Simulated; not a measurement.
# Cl8Tl2PdHg2, revPBE: a self-consistent calculation at fixed positions

Program: an electronic-structure code (development build), plane waves with its own PAW datasets. The cell matches entry 1530144 of the Crystallography Open Database, at 1.007 times its volume per atom.

## Input

Lengths are in Å, energies in eV and positions fractional. Keys for the starting density, mixing and convergence are left out.

```yaml
crystal:
  lattice:
    - [5.692776, 3.37216, 0.0]
    - [5.692776, -3.37216, 0.0]
    - [3.234216, 0.0, -9.225144]
  atoms:
    - { symbol: Cl, position: [0.9177, 0.9177, 0.695] }
    - { symbol: Cl, position: [0.0823, 0.0823, 0.305] }
    - { symbol: Tl, position: [0.3982, 0.3982, 0.8356] }
    - { symbol: Tl, position: [0.6018, 0.6018, 0.1644] }
    - { symbol: Pd, position: [0.0, 0.0, 0.0] }
    - { symbol: Cl, position: [0.3494, 0.3494, 0.494] }
    - { symbol: Cl, position: [0.6506, 0.6506, 0.506] }
    - { symbol: Hg, position: [0.134, 0.134, 0.5993] }
    - { symbol: Hg, position: [0.866, 0.866, 0.4007] }
    - { symbol: Cl, position: [0.8965, 0.3759, 0.8711] }
    - { symbol: Cl, position: [0.6241, 0.1035, 0.1289] }
    - { symbol: Cl, position: [0.1035, 0.6241, 0.1289] }
    - { symbol: Cl, position: [0.3759, 0.8965, 0.8711] }
kpoints:
  mp_grid: { grid: [3, 3, 2], shift: [0.5, 0.5, 0.5] }
magnetization:
  spin_polarized: false
scf:
  occupations: { method: cold, width: 0.0464 }
  lower_state_search: "off"
hamiltonian:
  pseudopotentials: { kind: paw }
  xc: revpbe
basis:
  ecutwfc: 420
```

## Result

- Free energy: -66202.7564 eV per cell, -5092.5197 eV per atom (its zero depends on the PAW datasets)
- Energy extrapolated to zero smearing: -66202.7564 eV per cell
- Valence electrons: 140
- k-points at the start of the run: 6
- Spin: not polarised

Electrons near each atom are the smooth valence density's integral over a sphere (radii in Å: Cl 1.28, Tl 1.40, Pd 1.40, Hg 1.40). The spheres may overlap, only waves up to 11 Å⁻¹ are summed, and the values aren't ionic charges.

| Atom | Electrons |
|---|---|
| Cl 1 | 6.22 |
| Cl 2 | 6.22 |
| Tl 3 | 11.11 |
| Tl 4 | 11.11 |
| Pd 5 | 17.43 |
| Cl 6 | 6.23 |
| Cl 7 | 6.23 |
| Hg 8 | 18.55 |
| Hg 9 | 18.55 |
| Cl 10 | 6.24 |
| Cl 11 | 6.24 |
| Cl 12 | 6.24 |
| Cl 13 | 6.24 |

Long-wave Fourier components of the smooth valence density, as its integral over the cell times exp(-iG·r), in electrons:

| h k l | d, Å | Re | Im |
|---|---|---|---|
| 0 0 1 | 9.225 | -0.66 | 0.00 |
| 0 1 0 | 5.712 | 26.0 | 0.00 |
| 1 0 0 | 5.712 | 26.0 | 0.00 |
| 1 1 1 | 5.501 | 31.4 | 0.00 |
| 1 1 0 | 5.372 | 16.6 | 0.00 |
| 0 1 1 | 5.291 | 13.1 | 0.00 |
| 1 0 1 | 5.291 | 13.1 | 0.00 |
| 0 0 2 | 4.613 | 17.1 | 0.00 |
| 0 1 -1 | 4.514 | -25.9 | 0.00 |
| 1 0 -1 | 4.514 | -25.9 | 0.00 |
| 1 1 2 | 4.266 | -16.4 | 0.00 |
| 1 1 -1 | 4.091 | 9.60 | 0.00 |
| 0 1 2 | 3.944 | 7.43 | 0.00 |
| 1 0 2 | 3.944 | 7.43 | 0.00 |

This state isn't known to be the ground state.
